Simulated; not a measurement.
# Te4Hf4Si4, PBE: a self-consistent calculation at fixed positions

Program: an electronic-structure code (development build), plane waves with its own PAW datasets. The cell is a crystal's, with a point defect. It was generated, and needn't be a real material.

## Input

Lengths are in Å, energies in eV and positions fractional. Keys for the starting density, mixing and convergence are left out.

```yaml
crystal:
  lattice:
    - [7.403923, -0.002721, 0.000678]
    - [-0.00136, 3.707313, 9.3e-05]
    - [0.000899, 0.000246, 9.840378]
  atoms:
    - { symbol: Te, position: [0.026994, 0.479261, 0.22121] }
    - { symbol: Hf, position: [0.474247, 0.535814, 0.219052] }
    - { symbol: Hf, position: [0.254824, 0.997843, 0.795234] }
    - { symbol: Hf, position: [0.725866, 0.969925, 0.787185] }
    - { symbol: Si, position: [0.018114, 0.995378, 0.024123] }
    - { symbol: Si, position: [0.495247, 0.987953, 0.995306] }
    - { symbol: Si, position: [0.269444, 0.517662, 0.987832] }
    - { symbol: Si, position: [0.739697, 0.438818, 0.001298] }
    - { symbol: Te, position: [0.02969, 0.475972, 0.651344] }
    - { symbol: Te, position: [0.502544, 0.551602, 0.641349] }
    - { symbol: Te, position: [0.262216, 0.037293, 0.366146] }
    - { symbol: Hf, position: [0.750955, 0.005315, 0.350231] }
kpoints:
  mp_grid: { grid: [3, 5, 2], shift: [0.5, 0.0, 0.0] }
magnetization:
  spin_polarized: false
scf:
  occupations: { method: fermi_dirac }
  lower_state_search: "off"
hamiltonian:
  pseudopotentials: { kind: paw }
  xc: pbe
basis:
  ecutwfc: 420
```

## Result

- Free energy: -93348.9502 eV per cell, -7779.0792 eV per atom (its zero depends on the PAW datasets)
- Energy extrapolated to zero smearing: -93348.8285 eV per cell
- Valence electrons: 184
- k-points at the start of the run: 16
- Spin: not polarised

Electrons near each atom are the smooth valence density's integral over a sphere (radii in Å: Te 1.40, Hf 1.40, Si 1.40). The spheres may overlap, only waves up to 11 Å⁻¹ are summed, and the values aren't ionic charges.

| Atom | Electrons |
|---|---|
| Te 1 | 14.23 |
| Hf 2 | 24.08 |
| Hf 3 | 24.12 |
| Hf 4 | 23.96 |
| Si 5 | 3.32 |
| Si 6 | 3.64 |
| Si 7 | 3.63 |
| Si 8 | 3.33 |
| Te 9 | 14.19 |
| Te 10 | 14.24 |
| Te 11 | 14.25 |
| Hf 12 | 23.75 |

Long-wave Fourier components of the smooth valence density, as its integral over the cell times exp(-iG·r), in electrons:

| h k l | d, Å | Re | Im |
|---|---|---|---|
| 0 0 1 | 9.840 | -8.46 | 1.34 |
| 1 0 0 | 7.404 | -15.8 | 0.09 |
| 1 0 1 | 5.917 | 2.38 | -0.15 |
| 1 0 -1 | 5.916 | -6.84 | -11.4 |
| 0 0 2 | 4.920 | -75.3 | 17.5 |
| 1 0 2 | 4.098 | 0.16 | 0.27 |
| 1 0 -2 | 4.098 | 19.0 | -1.52 |
| 0 1 0 | 3.707 | 17.6 | 5.31 |
| 2 0 0 | 3.702 | -18.3 | -4.74 |
| 0 1 1 | 3.469 | -5.71 | 27.2 |
| 0 1 -1 | 3.469 | 3.43 | -23.1 |
| 2 0 1 | 3.465 | 12.9 | -23.3 |
| 2 0 -1 | 3.465 | -10.2 | 24.8 |
| 1 -1 0 | 3.316 | 7.97 | 24.6 |

This state isn't known to be the ground state.
